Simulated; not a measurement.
# S2Pd2F2, a composed functional: a self-consistent calculation at fixed positions

Program: an electronic-structure code (development build), plane waves with its own PAW datasets. The cell is a known structure type with other elements put in, at an estimated volume. It was generated, and needn't be a real material.

## Input

Lengths are in Å, energies in eV and positions fractional. Keys for the starting density, mixing and convergence are left out.

```yaml
crystal:
  lattice:
    - [3.695949, 0.0, 0.0]
    - [-1.847974, 3.200791, 0.0]
    - [-1.847974, 1.06693, 7.634107]
  atoms:
    - { symbol: S, position: [0.3911, 0.6089, 0.1733] }
    - { symbol: S, position: [0.6089, 0.3911, 0.8267] }
    - { symbol: Pd, position: [0.5, 0.5, 0.5], spin: 1.0 }
    - { symbol: F, position: [0.1673, 0.8327, 0.5019] }
    - { symbol: F, position: [0.8327, 0.1673, 0.4981] }
    - { symbol: Pd, position: [0.0, 0.0, 0.0], spin: -1.0 }
kpoints:
  mp_grid: { grid: [6, 6, 3], shift: [0, 0, 0] }
magnetization:
  spin_polarized: true
scf:
  occupations: { method: methfessel_paxton, width: 0.0118 }
hamiltonian:
  pseudopotentials: { kind: paw }
  xc: { preset: r2scan0, exx: 0.339 }
basis:
  ecutwfc: 500
```

## Result

- Free energy: -17394.3942 eV per cell, -2899.0657 eV per atom (its zero depends on the PAW datasets)
- Energy extrapolated to zero smearing: -17394.3942 eV per cell
- Valence electrons: 62
- k-points at the start of the run: 34
- Spin: collinear
- Total spin moment of the cell: about 2.0 μB

Electrons near each atom are the smooth valence density's integral over a sphere (radii in Å: S 1.32, Pd 1.40, F 0.96). The spheres may overlap, only waves up to 11 Å⁻¹ are summed, and the values aren't ionic charges. The spin moments are the program's own, from other spheres that don't overlap.

| Atom | Electrons | Spin moment, μB |
|---|---|---|
| S 1 | 5.22 | 0.09 |
| S 2 | 5.22 | 0.09 |
| Pd 3 | 17.13 | 1.58 |
| F 4 | 6.81 | 0.27 |
| F 5 | 6.81 | 0.27 |
| Pd 6 | 17.22 | -0.40 |

Long-wave Fourier components of the smooth valence density, as its integral over the cell times exp(-iG·r), in electrons:

| h k l | d, Å | Re | Im |
|---|---|---|---|
| 0 0 1 | 7.634 | -8.60 | 0.00 |
| 0 0 2 | 3.817 | 34.9 | 0.00 |
| 1 0 0 | 3.170 | 1.37 | 0.00 |
| 0 1 0 | 3.170 | 1.38 | 0.00 |
| 1 -1 -1 | 3.170 | 1.38 | 0.00 |
| 1 0 -1 | 3.083 | 19.0 | 0.00 |
| 1 -1 0 | 3.083 | 18.9 | 0.00 |
| 0 1 1 | 3.083 | 19.0 | 0.00 |
| 1 0 1 | 2.794 | 12.5 | 0.00 |
| 1 -1 -2 | 2.794 | 12.5 | 0.00 |
| 0 1 -1 | 2.794 | 12.5 | 0.00 |
| 1 0 -2 | 2.624 | 9.00 | 0.00 |
| 1 -1 1 | 2.624 | 9.00 | 0.00 |
| 0 1 2 | 2.624 | 9.02 | 0.00 |

This state isn't known to be the ground state.
